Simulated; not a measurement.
# Y2Co2O8, a composed functional: a self-consistent calculation at fixed positions

Program: an electronic-structure code (development build), plane waves with its own PAW datasets. The cell is a known structure type with other elements put in, at an estimated volume. It was generated, and needn't be a real material.

## Input

Lengths are in Å, energies in eV and positions fractional. Keys for the starting density, mixing and convergence are left out.

```yaml
crystal:
  lattice:
    - [0.0, 5.24315374, 0.0]
    - [5.24315374, 0.0, 0.0]
    - [2.62157687, 2.62157687, -5.84352044]
  atoms:
    - { symbol: "Y", position: [0.875, 0.625, 0.75] }
    - { symbol: "Y", position: [0.125, 0.375, 0.25] }
    - { symbol: Co, position: [0.375, 0.125, 0.75] }
    - { symbol: Co, position: [0.625, 0.875, 0.25] }
    - { symbol: O, position: [0.1579, 0.2806, 0.9134] }
    - { symbol: O, position: [0.7806, 0.9287, 0.4134] }
    - { symbol: O, position: [0.4287, 0.806, 0.9134] }
    - { symbol: O, position: [0.306, 0.6579, 0.4134] }
    - { symbol: O, position: [0.8421, 0.7194, 0.0866] }
    - { symbol: O, position: [0.2194, 0.0713, 0.5866] }
    - { symbol: O, position: [0.5713, 0.194, 0.0866] }
    - { symbol: O, position: [0.694, 0.3421, 0.5866] }
kpoints:
  mp_grid: { grid: [4, 4, 3], shift: [0.0, 0.0, 0.5] }
magnetization:
  spin_polarized: false
scf:
  occupations: { method: fermi_dirac }
  lower_state_search: "off"
hamiltonian:
  pseudopotentials: { kind: paw }
  xc:
    exchange: { pbe: { weight: 1.0, kappa: 0.648, mu: 0.1265 } }
    correlation: pbesol
basis:
  ecutwfc: 420
```

## Result

- Free energy: -22264.7068 eV per cell, -1855.3922 eV per atom (its zero depends on the PAW datasets)
- Energy extrapolated to zero smearing: -22264.6054 eV per cell
- Valence electrons: 104
- k-points at the start of the run: 26
- Spin: not polarised

Electrons near each atom are the smooth valence density's integral over a sphere (radii in Å: Y 1.40, Co 1.39, O 0.95). The spheres may overlap, only waves up to 11 Å⁻¹ are summed, and the values aren't ionic charges.

| Atom | Electrons |
|---|---|
| Y 1 | 8.65 |
| Y 2 | 8.65 |
| Co 3 | 18.67 |
| Co 4 | 18.67 |
| O 5 | 5.59 |
| O 6 | 5.59 |
| O 7 | 5.59 |
| O 8 | 5.59 |
| O 9 | 5.59 |
| O 10 | 5.59 |
| O 11 | 5.59 |
| O 12 | 5.59 |

Long-wave Fourier components of the smooth valence density, as its integral over the cell times exp(-iG·r), in electrons:

| h k l | d, Å | Re | Im |
|---|---|---|---|
| 0 1 0 | 4.784 | 15.4 | 0.00 |
| 0 1 1 | 4.784 | 15.4 | 0.00 |
| 1 0 0 | 4.784 | -15.4 | 0.00 |
| 1 0 1 | 4.784 | 15.4 | 0.00 |
| 1 1 0 | 3.131 | -36.8 | 0.00 |
| 1 1 2 | 3.131 | 36.8 | 0.00 |
| 1 -1 1 | 3.131 | 36.8 | 0.00 |
| 1 -1 -1 | 3.131 | -36.8 | 0.00 |
| 0 1 2 | 3.127 | -17.8 | 0.00 |
| 0 1 -1 | 3.127 | -17.8 | 0.00 |
| 1 0 2 | 3.127 | 17.8 | 0.00 |
| 1 0 -1 | 3.127 | -17.8 | 0.00 |
| 0 0 2 | 2.922 | -18.2 | 0.00 |
| 0 2 1 | 2.622 | 13.9 | 0.00 |

This state isn't known to be the ground state.
